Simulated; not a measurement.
# GaNbFe2, a composed functional: a self-consistent calculation at fixed positions

Program: an electronic-structure code (development build), plane waves with its own PAW datasets. The cell is a known structure type with other elements put in, at an estimated volume. It was generated, and needn't be a real material.

## Input

Lengths are in Å, energies in eV and positions fractional. Keys for the starting density, mixing and convergence are left out.

```yaml
crystal:
  lattice:
    - [0.0, 2.996678, 2.996678]
    - [2.996678, 0.0, 2.996678]
    - [2.996678, 2.996678, 0.0]
  atoms:
    - { symbol: Ga, position: [0.0, 0.0, 0.0] }
    - { symbol: Nb, position: [0.5, 0.5, 0.5] }
    - { symbol: Fe, position: [0.25, 0.25, 0.25] }
    - { symbol: Fe, position: [0.75, 0.75, 0.75] }
kpoints:
  mp_grid: { grid: [3, 3, 3], shift: [0, 0, 0] }
magnetization:
  spin_polarized: false
scf:
  occupations: { method: gaussian, width: 0.1921 }
hamiltonian:
  pseudopotentials: { kind: paw }
  xc:
    exchange: pbe
    correlation: pbe
    exx: { coeff: 0.154, omega: 0.173 }
basis:
  ecutwfc: 420
```

## Result

The hybrid ran on the mesh above. Its free energy and density were then corrected to a 5×5×5 mesh, by adding the change that a PBE run showed between the two meshes.

- Free energy: -17295.7154 eV per cell, -4323.9288 eV per atom (its zero depends on the PAW datasets)
- Valence electrons: 58
- k-points at the start of the run: 4
- Spin: not polarised

Electrons near each atom are the smooth valence density's integral over a sphere (radii in Å: Ga 1.40, Nb 1.40, Fe 1.40). The spheres may overlap, only waves up to 11 Å⁻¹ are summed, and the values aren't ionic charges.

| Atom | Electrons |
|---|---|
| Ga 1 | 12.46 |
| Nb 2 | 11.47 |
| Fe 3 | 16.06 |
| Fe 4 | 16.06 |

Long-wave Fourier components of the smooth valence density, as the integral over the cell of the density times exp(-iG·r), in electrons:

| h k l | d, Å | Re | Im |
|---|---|---|---|
| 0 0 1 | 3.460 | 2.00 | 0.00 |
| 0 1 0 | 3.460 | 2.00 | 0.00 |
| 1 0 0 | 3.460 | 2.00 | 0.00 |
| 1 1 1 | 3.460 | 2.00 | 0.00 |
| 0 1 1 | 2.997 | -7.16 | 0.00 |
| 1 0 1 | 2.997 | -7.16 | 0.00 |
| 1 1 0 | 2.997 | -7.16 | 0.00 |
| 0 1 -1 | 2.119 | 29.0 | 0.00 |
| 1 0 -1 | 2.119 | 29.0 | 0.00 |
| 1 1 2 | 2.119 | 29.0 | 0.00 |
| 1 -1 0 | 2.119 | 29.0 | 0.00 |
| 1 2 1 | 2.119 | 29.0 | 0.00 |
| 2 1 1 | 2.119 | 29.0 | 0.00 |
| 0 1 2 | 1.807 | 3.43 | 0.00 |

This state isn't known to be the ground state. Spin polarisation was switched off, and a magnetic state may lie much lower.
